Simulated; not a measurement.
# Co7Mo6, a composed functional: a self-consistent calculation at fixed positions

Program: an electronic-structure code (development build), plane waves with its own PAW datasets. The cell is strained, with displaced atoms. It was generated, and needn't be a real material.

## Input

Lengths are in Å, energies in eV and positions fractional. Keys for the starting density, mixing and convergence are left out.

```yaml
crystal:
  lattice:
    - [2.409088, 4.240236, 0.110931]
    - [-2.369946, 4.217638, 0.005682]
    - [0.175666, -2.698574, 8.258439]
  atoms:
    - { symbol: Co, position: [0.077981, 0.102275, 0.774941] }
    - { symbol: Co, position: [0.56859, 0.086595, 0.77239] }
    - { symbol: Co, position: [0.104274, 0.565144, 0.759663] }
    - { symbol: Co, position: [0.43033, 0.890649, 0.242113] }
    - { symbol: Co, position: [0.912751, 0.894914, 0.233048] }
    - { symbol: Co, position: [0.915069, 0.398702, 0.226055] }
    - { symbol: Mo, position: [0.179447, 0.167329, 0.489625] }
    - { symbol: Mo, position: [0.803638, 0.854231, 0.505911] }
    - { symbol: Co, position: [0.984285, 0.006475, 0.006914] }
    - { symbol: Mo, position: [0.468886, 0.428444, 0.363061] }
    - { symbol: Mo, position: [0.515851, 0.558308, 0.644958] }
    - { symbol: Mo, position: [0.370569, 0.335042, 0.047543] }
    - { symbol: Mo, position: [0.67489, 0.654065, 0.962926] }
kpoints:
  mp_grid: { grid: [4, 5, 2], shift: [0.5, 0.5, 0.0] }
magnetization:
  spin_polarized: false
scf:
  occupations: { method: fermi_dirac, width: 0.0546 }
  lower_state_search: "off"
hamiltonian:
  pseudopotentials: { kind: paw }
  xc:
    exchange: { pbe: { weight: 1.0, kappa: 1.125, mu: 0.2062 } }
    correlation: lda
basis:
  ecutwfc: 420
```

## Result

- Free energy: -66049.3154 eV per cell, -5080.7166 eV per atom (its zero depends on the PAW datasets)
- Energy extrapolated to zero smearing: -66049.2238 eV per cell
- Valence electrons: 203
- k-points at the start of the run: 20
- Spin: not polarised

Electrons near each atom are the smooth valence density's integral over a sphere (radii in Å: Co 1.39, Mo 1.40). The spheres may overlap, only waves up to 11 Å⁻¹ are summed, and the values aren't ionic charges.

| Atom | Electrons |
|---|---|
| Co 1 | 17.15 |
| Co 2 | 17.29 |
| Co 3 | 17.27 |
| Co 4 | 17.35 |
| Co 5 | 17.27 |
| Co 6 | 17.29 |
| Mo 7 | 12.89 |
| Mo 8 | 12.90 |
| Co 9 | 17.13 |
| Mo 10 | 13.09 |
| Mo 11 | 13.07 |
| Mo 12 | 12.70 |
| Mo 13 | 12.72 |

Long-wave Fourier components of the smooth valence density, as its integral over the cell times exp(-iG·r), in electrons:

| h k l | d, Å | Re | Im |
|---|---|---|---|
| 0 0 1 | 8.289 | 9.90 | -1.57 |
| 1 0 0 | 4.151 | 13.2 | 1.72 |
| 1 1 -1 | 4.149 | 18.3 | 1.31 |
| 0 0 2 | 4.144 | -36.3 | -0.18 |
| 0 1 0 | 4.070 | 17.8 | -3.41 |
| 1 1 0 | 4.037 | -3.07 | 2.03 |
| 0 1 -1 | 3.960 | -0.87 | 0.30 |
| 1 0 -1 | 3.895 | 0.82 | 4.81 |
| 1 0 1 | 3.553 | 21.9 | 3.28 |
| 1 1 -2 | 3.451 | 11.5 | 4.76 |
| 0 1 1 | 3.409 | 15.7 | -2.86 |
| 1 1 1 | 3.267 | -5.58 | -2.46 |
| 0 1 -2 | 3.223 | -6.05 | -5.24 |
| 1 0 -2 | 3.117 | -6.89 | 6.68 |

This state isn't known to be the ground state.
